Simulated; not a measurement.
# F4V2H2, r2SCAN: a self-consistent calculation at fixed positions

Program: an electronic-structure code (development build), plane waves with its own PAW datasets. The cell is a known structure type with other elements put in, at an estimated volume. It was generated, and needn't be a real material.

## Input

Lengths are in Å, energies in eV and positions fractional. Keys for the starting density, mixing and convergence are left out.

```yaml
crystal:
  lattice:
    - [3.32220863, 0.0, 0.0]
    - [1.66110482, -6.74149505, 0.0]
    - [0.0, 0.0, -4.1743336]
  atoms:
    - { symbol: F, position: [0.074, 0.852, 0.718] }
    - { symbol: F, position: [0.926, 0.148, 0.218] }
    - { symbol: F, position: [0.294, 0.412, 0.736] }
    - { symbol: F, position: [0.706, 0.588, 0.236] }
    - { symbol: V, position: [0.678, 0.644, 0.75] }
    - { symbol: V, position: [0.322, 0.356, 0.25] }
    - { symbol: H, position: [0.523, 0.954, 0.542] }
    - { symbol: H, position: [0.477, 0.046, 0.042] }
kpoints:
  mp_grid: { grid: [6, 3, 4], shift: [0.5, 0.5, 0.0] }
magnetization:
  spin_polarized: true
scf:
  occupations: { method: methfessel_paxton, width: 0.2464 }
hamiltonian:
  pseudopotentials: { kind: paw }
  xc: r2scan
basis:
  ecutwfc: 500
```

## Result

- Free energy: -9104.8448 eV per cell, -1138.1056 eV per atom (its zero depends on the PAW datasets)
- Energy extrapolated to zero smearing: -9104.8448 eV per cell
- Valence electrons: 56
- k-points at the start of the run: 36 (the crystal's symmetry wasn't imposed)
- Spin: collinear
- Total spin moment of the cell: about 0.0 μB

Electrons near each atom are the smooth valence density's integral over a sphere (radii in Å: F 0.96, V 1.40, H 0.66). The spheres may overlap, only waves up to 11 Å⁻¹ are summed, and the values aren't ionic charges. The spin moments are the program's own, from other spheres that don't overlap.

| Atom | Electrons | Spin moment, μB |
|---|---|---|
| F 1 | 6.68 | 0.04 |
| F 2 | 6.68 | -0.04 |
| F 3 | 6.76 | 0.02 |
| F 4 | 6.76 | -0.02 |
| V 5 | 11.91 | -2.21 |
| V 6 | 11.91 | 2.21 |
| H 7 | 0.48 | 0.51 |
| H 8 | 0.48 | -0.51 |

Long-wave Fourier components of the smooth valence density, as its integral over the cell times exp(-iG·r), in electrons:

| h k l | d, Å | Re | Im |
|---|---|---|---|
| 0 1 0 | 6.742 | -15.7 | 0.00 |
| 0 1 1 | 3.549 | -17.7 | -1.76 |
| 0 1 -1 | 3.549 | 17.7 | -1.76 |
| 0 2 0 | 3.371 | -1.26 | 0.00 |
| 1 1 0 | 3.226 | -1.75 | 0.00 |
| 1 0 0 | 3.226 | -1.75 | 0.00 |
| 1 2 0 | 2.672 | 23.4 | 0.00 |
| 1 -1 0 | 2.672 | 23.4 | 0.00 |
| 0 2 1 | 2.623 | -3.81 | -3.29 |
| 0 2 -1 | 2.623 | 3.81 | -3.29 |
| 1 1 1 | 2.552 | -0.47 | -1.58 |
| 1 1 -1 | 2.552 | 0.47 | -1.58 |
| 1 0 1 | 2.552 | 0.47 | 1.58 |
| 1 0 -1 | 2.552 | -0.47 | 1.58 |

This state isn't known to be the ground state.
